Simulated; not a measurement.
# Mg2Na2O6B2Pr3Tl, a composed functional: a self-consistent calculation at fixed positions

Program: an electronic-structure code (development build), plane waves with its own PAW datasets. The cell is a stack of two films. It was generated, and needn't be a real material.

## Input

Lengths are in Å, energies in eV and positions fractional. Keys for the starting density, mixing and convergence are left out.

```yaml
crystal:
  lattice:
    - [4.875936, -0.039656, 0.090643]
    - [0.18351, 5.252429, -0.007236]
    - [0.183195, -0.022091, 10.481273]
  atoms:
    - { symbol: Mg, position: [0.847544, 0.948048, 0.041418] }
    - { symbol: Mg, position: [0.855766, 0.431238, 0.037889] }
    - { symbol: Na, position: [0.347474, 0.74246, 0.192672] }
    - { symbol: Na, position: [0.843091, 0.268176, 0.353375] }
    - { symbol: O, position: [0.049258, 0.84723, 0.415906] }
    - { symbol: O, position: [0.832157, 0.688823, 0.206584] }
    - { symbol: O, position: [0.10801, 0.184252, 0.122509] }
    - { symbol: O, position: [0.335021, 0.322456, 0.329234] }
    - { symbol: O, position: [0.591172, 0.803104, 0.415584] }
    - { symbol: O, position: [0.581263, 0.221528, 0.128993] }
    - { symbol: B, position: [0.825256, 0.770767, 0.346751] }
    - { symbol: B, position: [0.33097, 0.232113, 0.187624] }
    - { symbol: Pr, position: [0.987295, 0.734018, 0.619479] }
    - { symbol: Pr, position: [0.472388, 0.252934, 0.620599] }
    - { symbol: Pr, position: [0.470431, 0.745001, 0.849372] }
    - { symbol: Tl, position: [0.96108, 0.22976, 0.849175] }
kpoints:
  mp_grid: { grid: [4, 4, 2], shift: [0.5, 0.5, 0.5] }
magnetization:
  spin_polarized: false
scf:
  occupations: { method: fermi_dirac }
  lower_state_search: "off"
hamiltonian:
  pseudopotentials: { kind: paw }
  xc:
    exchange: { pbe: { weight: 1.0, kappa: 0.583, mu: 0.1102 } }
    correlation: pbe
basis:
  ecutwfc: 420
```

## Result

- Free energy: -42104.1543 eV per cell, -2631.5096 eV per atom (its zero depends on the PAW datasets)
- Energy extrapolated to zero smearing: -42103.4568 eV per cell
- Valence electrons: 132
- k-points at the start of the run: 16
- Spin: not polarised

Electrons near each atom are the smooth valence density's integral over a sphere (radii in Å: Mg 1.40, Na 1.40, O 0.95, B 1.15, Pr 1.40, Tl 1.40). The spheres may overlap, only waves up to 11 Å⁻¹ are summed, and the values aren't ionic charges.

| Atom | Electrons |
|---|---|
| Mg 1 | 9.50 |
| Mg 2 | 9.80 |
| Na 3 | 8.35 |
| Na 4 | 8.34 |
| O 5 | 5.78 |
| O 6 | 5.70 |
| O 7 | 5.92 |
| O 8 | 5.60 |
| O 9 | 5.76 |
| O 10 | 5.89 |
| B 11 | 4.95 |
| B 12 | 5.09 |
| Pr 13 | 10.49 |
| Pr 14 | 10.38 |
| Pr 15 | 10.47 |
| Tl 16 | 11.55 |

Long-wave Fourier components of the smooth valence density, as its integral over the cell times exp(-iG·r), in electrons:

| h k l | d, Å | Re | Im |
|---|---|---|---|
| 0 0 1 | 10.476 | 9.46 | -13.7 |
| 0 1 0 | 5.254 | 3.14 | -2.28 |
| 0 0 2 | 5.238 | -3.17 | -4.77 |
| 1 0 0 | 4.872 | 10.7 | 14.2 |
| 0 1 -1 | 4.704 | 0.95 | -7.71 |
| 0 1 1 | 4.689 | 0.12 | -8.01 |
| 1 0 1 | 4.480 | 9.20 | 7.51 |
| 1 0 -1 | 4.358 | 3.55 | 8.71 |
| 0 1 -2 | 3.716 | 6.49 | -1.06 |
| 0 1 2 | 3.702 | 4.06 | 0.71 |
| 1 0 2 | 3.634 | 7.09 | 14.7 |
| 1 1 0 | 3.621 | 3.98 | -3.19 |
| 1 -1 0 | 3.525 | 1.23 | 2.88 |
| 1 0 -2 | 3.505 | 12.8 | 10.9 |

This state isn't known to be the ground state.
